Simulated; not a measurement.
# Cu2P4Ho2, PBE +U: a self-consistent calculation at fixed positions

Program: an electronic-structure code (development build), plane waves with its own PAW datasets. The cell is strained, with displaced atoms. It was generated, and needn't be a real material.

## Input

Lengths are in Å, energies in eV and positions fractional. Keys for the starting density, mixing and convergence are left out.

```yaml
crystal:
  lattice:
    - [2.48447, 2.517879, -0.034971]
    - [2.551395, -2.5844, -0.05054]
    - [0.156411, -0.028306, -9.437663]
  atoms:
    - { symbol: Cu, position: [0.237527, 0.275028, 0.468958], spin: 1.0 }
    - { symbol: Cu, position: [0.772819, 0.683482, 0.470457], spin: -1.0 }
    - { symbol: P, position: [0.220149, 0.182134, 0.000383], spin: 0.0 }
    - { symbol: P, position: [0.770261, 0.791459, 0.987119], spin: 0.0 }
    - { symbol: Ho, position: [0.23378, 0.722144, 0.757747], spin: 4.0 }
    - { symbol: Ho, position: [0.78793, 0.242156, 0.251982], spin: -4.0 }
    - { symbol: P, position: [0.236015, 0.717502, 0.370934], spin: 0.0 }
    - { symbol: P, position: [0.711868, 0.226161, 0.646645], spin: 0.0 }
kpoints:
  mp_grid: { grid: [5, 5, 2], shift: [0.5, 0.5, 0.0] }
magnetization:
  spin_polarized: true
scf:
  occupations: { method: fermi_dirac }
hamiltonian:
  pseudopotentials: { kind: paw }
  xc: pbe
  hubbard:
    projectors: all-electron-ortho-atomic
    sites: [{ species: Ho, l: f, u: 3.27, j: 0.58 }]
basis:
  ecutwfc: 420
```

## Result

- Free energy: -38914.4878 eV per cell, -4864.3110 eV per atom (its zero depends on the PAW datasets)
- Energy extrapolated to zero smearing: -38914.4651 eV per cell
- Valence electrons: 100
- k-points at the start of the run: 26
- Spin: collinear
- Total spin moment of the cell: about 0.0 μB

Electrons near each atom are the smooth valence density's integral over a sphere (radii in Å: Cu 1.40, P 1.39, Ho 1.40). The spheres may overlap, only waves up to 11 Å⁻¹ are summed, and the values aren't ionic charges. The spin moments are the program's own, from other spheres that don't overlap.

| Atom | Electrons | Spin moment, μB |
|---|---|---|
| Cu 1 | 19.91 | 0.00 |
| Cu 2 | 19.92 | -0.01 |
| P 3 | 4.77 | 0.00 |
| P 4 | 4.78 | 0.00 |
| Ho 5 | 19.05 | 3.94 |
| Ho 6 | 19.08 | -3.92 |
| P 7 | 6.80 | 0.00 |
| P 8 | 4.90 | -0.01 |

Long-wave Fourier components of the smooth valence density, as its integral over the cell times exp(-iG·r), in electrons:

| h k l | d, Å | Re | Im |
|---|---|---|---|
| 0 0 1 | 9.434 | -32.3 | -6.31 |
| 0 0 2 | 4.717 | 2.69 | 15.3 |
| 0 1 0 | 3.630 | -9.24 | -1.24 |
| 1 0 0 | 3.537 | 8.92 | -0.51 |
| 0 1 1 | 3.420 | -15.9 | 0.97 |
| 0 1 -1 | 3.357 | 35.6 | 2.85 |
| 1 0 1 | 3.333 | 22.1 | -3.72 |
| 1 0 -1 | 3.290 | -26.8 | 2.57 |
| 0 0 3 | 3.144 | -19.2 | -16.2 |
| 0 1 2 | 2.917 | -8.74 | -3.96 |
| 1 0 2 | 2.857 | 3.29 | 1.88 |
| 0 1 -2 | 2.839 | -1.25 | 3.46 |
| 1 0 -2 | 2.803 | -4.77 | -2.03 |
| 1 -1 0 | 2.550 | 1.18 | 0.12 |

This state isn't known to be the ground state. An open f shell has many self-consistent states, and a run often ends in a higher one.
